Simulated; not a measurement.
# Au3Pr3, r2SCAN: a self-consistent calculation at fixed positions

Program: an electronic-structure code (development build), plane waves with its own PAW datasets. The cell is a slab in vacuum. It was generated, and needn't be a real material.

## Input

Lengths are in Å, energies in eV and positions fractional. Keys for the starting density, mixing and convergence are left out.

```yaml
crystal:
  lattice:
    - [3.580106, 0.0, 0.0]
    - [0.00479, -3.566163, 0.0]
    - [0.0, 0.0, 21.235039]
  atoms:
    - { symbol: Au, position: [0.972434, 0.936023, 0.036663] }
    - { symbol: Au, position: [0.058149, 0.964188, 0.209479] }
    - { symbol: Au, position: [0.040776, 0.037814, 0.367784] }
    - { symbol: Pr, position: [0.553152, 0.486255, 0.135457] }
    - { symbol: Pr, position: [0.478681, 0.476535, 0.289858] }
    - { symbol: Pr, position: [0.40542, 0.459737, 0.461148] }
kpoints:
  mp_grid: { grid: [5, 5, 1], shift: [0.0, 0.0, 0.0] }
magnetization:
  spin_polarized: false
scf:
  occupations: { method: fermi_dirac }
  lower_state_search: standard
hamiltonian:
  pseudopotentials: { kind: paw }
  xc: r2scan
basis:
  ecutwfc: 500
```

## Result

- Free energy: -60334.0987 eV per cell, -10055.6831 eV per atom (its zero depends on the PAW datasets)
- Energy extrapolated to zero smearing: -60333.6142 eV per cell
- Valence electrons: 96
- k-points at the start of the run: 13
- Spin: not polarised

Electrons near each atom are the smooth valence density's integral over a sphere (radii in Å: Au 1.40, Pr 1.40). The spheres may overlap, only waves up to 11 Å⁻¹ are summed, and the values aren't ionic charges.

| Atom | Electrons |
|---|---|
| Au 1 | 17.75 |
| Au 2 | 18.12 |
| Au 3 | 18.04 |
| Pr 4 | 10.49 |
| Pr 5 | 10.58 |
| Pr 6 | 10.45 |

Long-wave Fourier components of the smooth valence density, as its integral over the cell times exp(-iG·r), in electrons:

| h k l | d, Å | Re | Im |
|---|---|---|---|
| 0 0 1 | 21.235 | 3.27 | -61.4 |
| 0 0 2 | 10.617 | -2.77 | 0.74 |
| 0 0 3 | 7.078 | 5.51 | -14.4 |
| 0 0 4 | 5.309 | 3.58 | 0.46 |
| 0 0 5 | 4.247 | 13.9 | -8.37 |
| 1 0 0 | 3.580 | 19.8 | -8.39 |
| 0 1 0 | 3.566 | 18.2 | 1.77 |
| 0 0 6 | 3.539 | 8.37 | -19.3 |
| 1 0 1 | 3.530 | 3.28 | -3.08 |
| 1 0 -1 | 3.530 | 16.8 | 20.5 |
| 0 1 1 | 3.517 | 9.84 | -2.21 |
| 0 1 -1 | 3.517 | 10.0 | 21.1 |
| 1 0 2 | 3.392 | 7.91 | 4.98 |
| 1 0 -2 | 3.392 | -4.79 | 2.45 |

This state isn't known to be the ground state.
